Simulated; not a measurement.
# Sc6Sb2Fe, PBE +U: a self-consistent calculation at fixed positions

Program: an electronic-structure code (development build), plane waves with its own PAW datasets. The cell matches entry 1531851 of the Crystallography Open Database, at 1.030 times its volume per atom.

## Input

Lengths are in Å, energies in eV and positions fractional. Keys for the starting density, mixing and convergence are left out.

```yaml
crystal:
  lattice:
    - [7.66311073, 0.0, 0.0]
    - [-3.83155537, 6.63644378, 0.0]
    - [0.0, 0.0, 3.97649492]
  atoms:
    - { symbol: Sc, position: [0.234, 0.0, 0.0] }
    - { symbol: Sc, position: [0.766, 0.766, 0.0] }
    - { symbol: Sc, position: [0.0, 0.234, 0.0] }
    - { symbol: Sb, position: [0.3333, 0.6667, 0.0] }
    - { symbol: Sb, position: [0.6667, 0.3333, 0.0] }
    - { symbol: Sc, position: [0.605, 0.0, 0.5] }
    - { symbol: Sc, position: [0.395, 0.395, 0.5] }
    - { symbol: Sc, position: [0.0, 0.605, 0.5] }
    - { symbol: Fe, position: [0.0, 0.0, 0.5], spin: 4.0 }
kpoints:
  mp_grid: { grid: [3, 3, 5], shift: [0.0, 0.0, 0.5] }
magnetization:
  spin_polarized: true
scf:
  occupations: { method: fermi_dirac }
  lower_state_search: "off"
hamiltonian:
  pseudopotentials: { kind: paw }
  xc: pbe
  hubbard:
    projectors: all-electron-ortho-atomic
    sites: [{ species: Fe, l: d, u: 1.83, j: 0.64 }]
basis:
  ecutwfc: 420
```

## Result

- Free energy: -30268.6181 eV per cell, -3363.1798 eV per atom (its zero depends on the PAW datasets)
- Energy extrapolated to zero smearing: -30268.4742 eV per cell
- Valence electrons: 112
- k-points at the start of the run: 12
- Spin: collinear
- Total spin moment of the cell: about 0.7 μB

Electrons near each atom are the smooth valence density's integral over a sphere (radii in Å: Sc 1.40, Sb 1.40, Fe 1.40). The spheres may overlap, only waves up to 11 Å⁻¹ are summed, and the values aren't ionic charges. The spin moments are the program's own, from other spheres that don't overlap.

| Atom | Electrons | Spin moment, μB |
|---|---|---|
| Sc 1 | 9.60 | -0.17 |
| Sc 2 | 9.60 | -0.17 |
| Sc 3 | 9.60 | -0.17 |
| Sb 4 | 13.29 | 0.00 |
| Sb 5 | 13.29 | 0.00 |
| Sc 6 | 9.44 | -0.06 |
| Sc 7 | 9.44 | -0.06 |
| Sc 8 | 9.44 | -0.06 |
| Fe 9 | 15.64 | 1.98 |

Eigenvalues of the Hubbard occupation matrices (spin up; spin down):

- Fe 9 3d: 0.88 0.88 0.88 0.91 0.91; 0.36 0.40 0.40 0.64 0.64

Long-wave Fourier components of the smooth valence density, as its integral over the cell times exp(-iG·r), in electrons:

| h k l | d, Å | Re | Im |
|---|---|---|---|
| 1 -1 0 | 6.636 | 7.66 | 0.00 |
| 1 0 0 | 6.636 | 7.67 | 0.00 |
| 0 1 0 | 6.636 | 7.67 | 0.00 |
| 0 0 1 | 3.977 | 8.58 | 0.00 |
| 1 -2 0 | 3.832 | 18.3 | 3.02 |
| 2 -1 0 | 3.832 | 18.3 | -3.02 |
| 1 1 0 | 3.832 | 18.3 | 3.02 |
| 1 -1 1 | 3.411 | -9.68 | 0.00 |
| 1 -1 -1 | 3.411 | -9.68 | 0.00 |
| 0 1 1 | 3.411 | -9.67 | 0.00 |
| 0 1 -1 | 3.411 | -9.67 | 0.00 |
| 1 0 1 | 3.411 | -9.67 | 0.00 |
| 1 0 -1 | 3.411 | -9.67 | 0.00 |
| 2 -2 0 | 3.318 | 6.02 | 0.00 |

This state isn't known to be the ground state.
